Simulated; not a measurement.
# Ta3Al6NaO3, PBE: a self-consistent calculation at fixed positions

Program: an electronic-structure code (development build), plane waves with its own PAW datasets. The cell is a stack of two films. It was generated, and needn't be a real material.

## Input

Lengths are in Å, energies in eV and positions fractional. Keys for the starting density, mixing and convergence are left out.

```yaml
crystal:
  lattice:
    - [3.903255, -0.00517, 0.005936]
    - [-0.00517, 3.886593, 0.028629]
    - [0.019371, 0.093435, 12.600169]
  atoms:
    - { symbol: Ta, position: [0.868311, 0.422117, 0.089906] }
    - { symbol: Ta, position: [0.370861, 0.86758, 0.409556] }
    - { symbol: Al, position: [0.392442, 0.862117, 0.083422] }
    - { symbol: Al, position: [0.929692, 0.394856, 0.406651] }
    - { symbol: Al, position: [0.377166, 0.37249, 0.240632] }
    - { symbol: Al, position: [0.883293, 0.898883, 0.574384] }
    - { symbol: Al, position: [0.877955, 0.899051, 0.248433] }
    - { symbol: Al, position: [0.384386, 0.386474, 0.569593] }
    - { symbol: Ta, position: [0.706348, 0.097171, 0.759308] }
    - { symbol: Na, position: [0.16902, 0.557388, 0.914047] }
    - { symbol: O, position: [0.670383, 0.070974, 0.907094] }
    - { symbol: O, position: [0.165944, 0.091259, 0.749002] }
    - { symbol: O, position: [0.689782, 0.597522, 0.74654] }
kpoints:
  mp_grid: { grid: [5, 5, 2], shift: [0.5, 0.0, 0.5] }
magnetization:
  spin_polarized: false
scf:
  occupations: { method: fermi_dirac }
  lower_state_search: "off"
hamiltonian:
  pseudopotentials: { kind: paw }
  xc: pbe
basis:
  ecutwfc: 420
```

## Result

- Free energy: -36211.1245 eV per cell, -2785.4711 eV per atom (its zero depends on the PAW datasets)
- Energy extrapolated to zero smearing: -36211.0469 eV per cell
- Valence electrons: 84
- k-points at the start of the run: 25
- Spin: not polarised

Electrons near each atom are the smooth valence density's integral over a sphere (radii in Å: Ta 1.40, Al 1.40, Na 1.40, O 0.95). The spheres may overlap, only waves up to 11 Å⁻¹ are summed, and the values aren't ionic charges.

| Atom | Electrons |
|---|---|
| Ta 1 | 11.30 |
| Ta 2 | 11.36 |
| Al 3 | 2.36 |
| Al 4 | 2.44 |
| Al 5 | 2.44 |
| Al 6 | 2.30 |
| Al 7 | 2.42 |
| Al 8 | 2.20 |
| Ta 9 | 12.39 |
| Na 10 | 8.45 |
| O 11 | 5.67 |
| O 12 | 5.84 |
| O 13 | 5.80 |

Long-wave Fourier components of the smooth valence density, as its integral over the cell times exp(-iG·r), in electrons:

| h k l | d, Å | Re | Im |
|---|---|---|---|
| 0 0 1 | 12.599 | 8.38 | 12.5 |
| 0 0 2 | 6.300 | -6.32 | 9.86 |
| 0 0 3 | 4.200 | -3.10 | -21.7 |
| 1 0 0 | 3.903 | -0.41 | 6.24 |
| 0 1 0 | 3.886 | 2.93 | -1.87 |
| 1 0 1 | 3.732 | 1.46 | 6.70 |
| 0 1 1 | 3.729 | -5.73 | -0.25 |
| 1 0 -1 | 3.725 | 16.2 | 8.81 |
| 0 1 -1 | 3.698 | -16.6 | -13.6 |
| 0 1 2 | 3.330 | -15.0 | 13.9 |
| 1 0 2 | 3.322 | 11.8 | -15.9 |
| 1 0 -2 | 3.313 | -8.10 | -1.42 |
| 0 1 -2 | 3.286 | -1.10 | -3.08 |
| 0 0 4 | 3.150 | 0.15 | 6.60 |

This state isn't known to be the ground state.
